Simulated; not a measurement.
# Mn2As2Zn, r2SCAN: a self-consistent calculation at fixed positions

Program: an electronic-structure code (development build), plane waves with its own PAW datasets. The cell matches entry 1536588 of the Crystallography Open Database, at 1.012 times its volume per atom.

## Input

Lengths are in Å, energies in eV and positions fractional. Keys for the starting density, mixing and convergence are left out.

```yaml
crystal:
  lattice:
    - [4.114628, 0.0, 0.0]
    - [-2.057314, 3.563374, 0.0]
    - [0.0, 0.0, 6.597056]
  atoms:
    - { symbol: Mn, position: [0.3333, 0.6667, 0.36944] }
    - { symbol: Mn, position: [0.6667, 0.3333, 0.63056] }
    - { symbol: As, position: [0.3333, 0.6667, 0.76793] }
    - { symbol: As, position: [0.6667, 0.3333, 0.23207] }
    - { symbol: Zn, position: [0.0, 0.0, 0.0] }
kpoints:
  mp_grid: { grid: [5, 5, 3], shift: [0.0, 0.0, 0.0] }
magnetization:
  spin_polarized: false
scf:
  occupations: { method: fermi_dirac }
  lower_state_search: "off"
hamiltonian:
  pseudopotentials: { kind: paw }
  xc: r2scan
basis:
  ecutwfc: 500
```

## Result

- Free energy: -20859.2085 eV per cell, -4171.8417 eV per atom (its zero depends on the PAW datasets)
- Energy extrapolated to zero smearing: -20859.0655 eV per cell
- Valence electrons: 72
- k-points at the start of the run: 24
- Spin: not polarised

Electrons near each atom are the smooth valence density's integral over a sphere (radii in Å: Mn 1.40, As 1.40, Zn 1.40). The spheres may overlap, only waves up to 11 Å⁻¹ are summed, and the values aren't ionic charges.

| Atom | Electrons |
|---|---|
| Mn 1 | 14.25 |
| Mn 2 | 14.25 |
| As 3 | 14.10 |
| As 4 | 14.10 |
| Zn 5 | 10.91 |

Long-wave Fourier components of the smooth valence density, as its integral over the cell times exp(-iG·r), in electrons:

| h k l | d, Å | Re | Im |
|---|---|---|---|
| 0 0 1 | 6.597 | -4.79 | 0.00 |
| 0 1 0 | 3.563 | -13.4 | 0.00 |
| 1 0 0 | 3.563 | -13.4 | 0.00 |
| 1 -1 0 | 3.563 | -13.4 | 0.00 |
| 0 0 2 | 3.299 | -13.4 | 0.00 |
| 0 1 1 | 3.135 | 10.4 | 0.00 |
| 0 1 -1 | 3.135 | 19.0 | 0.00 |
| 1 0 1 | 3.135 | 19.0 | 0.00 |
| 1 0 -1 | 3.135 | 10.4 | 0.00 |
| 1 -1 1 | 3.135 | 10.4 | 0.00 |
| 1 -1 -1 | 3.135 | 19.0 | 0.00 |
| 0 1 2 | 2.421 | -2.35 | 0.00 |
| 0 1 -2 | 2.421 | 35.0 | 0.00 |
| 1 0 2 | 2.421 | 35.0 | 0.00 |

This state isn't known to be the ground state.
